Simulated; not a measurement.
# S8Tb4K2Cu2, a composed functional: a self-consistent calculation at fixed positions

Program: an electronic-structure code (development build), plane waves with its own PAW datasets. The cell is strained, with displaced atoms. It was generated, and needn't be a real material.

## Input

Lengths are in Å, energies in eV and positions fractional. Keys for the starting density, mixing and convergence are left out.

```yaml
crystal:
  lattice:
    - [4.049609, -0.045962, 0.09968]
    - [2.102555, -6.758367, 0.193168]
    - [-0.344421, 0.292762, -13.118943]
  atoms:
    - { symbol: S, position: [0.430971, 0.139341, 0.752588] }
    - { symbol: S, position: [0.571612, 0.873954, 0.250079] }
    - { symbol: Tb, position: [0.36899, 0.266672, 0.936414] }
    - { symbol: Tb, position: [0.629047, 0.732211, 0.437287] }
    - { symbol: Tb, position: [0.639802, 0.732784, 0.065105] }
    - { symbol: Tb, position: [0.36344, 0.273371, 0.562963] }
    - { symbol: K, position: [0.113007, 0.792247, 0.749351] }
    - { symbol: K, position: [0.887934, 0.217119, 0.251943] }
    - { symbol: Cu, position: [0.82949, 0.333852, 0.749094] }
    - { symbol: Cu, position: [0.170384, 0.670164, 0.254027] }
    - { symbol: S, position: [0.272624, 0.470244, 0.38733] }
    - { symbol: S, position: [0.73538, 0.52288, 0.889851] }
    - { symbol: S, position: [0.738222, 0.531119, 0.608389] }
    - { symbol: S, position: [0.263663, 0.466969, 0.105542] }
    - { symbol: S, position: [0.987099, 0.002314, 0.99766] }
    - { symbol: S, position: [0.000805, 0.001239, 0.499391] }
kpoints:
  mp_grid: { grid: [5, 3, 2], shift: [0.0, 0.0, 0.5] }
magnetization:
  spin_polarized: false
scf:
  occupations: { method: cold, width: 0.0464 }
hamiltonian:
  pseudopotentials: { kind: paw }
  xc: { exchange: r2scan, correlation: pbe }
total_charge: 1
basis:
  ecutwfc: 500
```

## Result

- Free energy: -63432.2990 eV per cell, -3964.5187 eV per atom (its zero depends on the PAW datasets)
- Energy extrapolated to zero smearing: -63432.2978 eV per cell
- Valence electrons: 179
- k-points at the start of the run: 15
- Spin: not polarised

Electrons near each atom are the smooth valence density's integral over a sphere (radii in Å: S 1.32, Tb 1.40, K 1.40, Cu 1.40). The spheres may overlap, only waves up to 11 Å⁻¹ are summed, and the values aren't ionic charges.

| Atom | Electrons |
|---|---|
| S 1 | 5.50 |
| S 2 | 5.47 |
| Tb 3 | 16.79 |
| Tb 4 | 16.71 |
| Tb 5 | 16.72 |
| Tb 6 | 16.71 |
| K 7 | 7.86 |
| K 8 | 7.87 |
| Cu 9 | 18.72 |
| Cu 10 | 18.64 |
| S 11 | 5.49 |
| S 12 | 5.51 |
| S 13 | 5.49 |
| S 14 | 5.48 |
| S 15 | 5.37 |
| S 16 | 5.38 |

Long-wave Fourier components of the smooth valence density, as its integral over the cell times exp(-iG·r), in electrons:

| h k l | d, Å | Re | Im |
|---|---|---|---|
| 0 0 1 | 13.098 | -0.63 | -0.06 |
| 0 1 0 | 6.729 | -24.8 | -0.52 |
| 0 0 2 | 6.549 | -0.54 | 1.07 |
| 0 1 -1 | 6.092 | -45.3 | -0.38 |
| 0 1 1 | 5.884 | 46.7 | -1.25 |
| 0 1 -2 | 4.797 | 7.91 | -0.39 |
| 0 1 2 | 4.596 | 7.91 | 0.08 |
| 0 0 3 | 4.366 | 1.28 | 0.01 |
| 1 1 0 | 3.897 | -9.73 | 0.42 |
| 1 0 0 | 3.851 | -12.0 | 0.41 |
| 1 1 -1 | 3.798 | -11.8 | 0.51 |
| 0 1 -3 | 3.736 | -26.5 | 0.41 |
| 1 0 -1 | 3.731 | 10.6 | 1.03 |
| 1 1 1 | 3.674 | 9.49 | 1.04 |

This state isn't known to be the ground state.
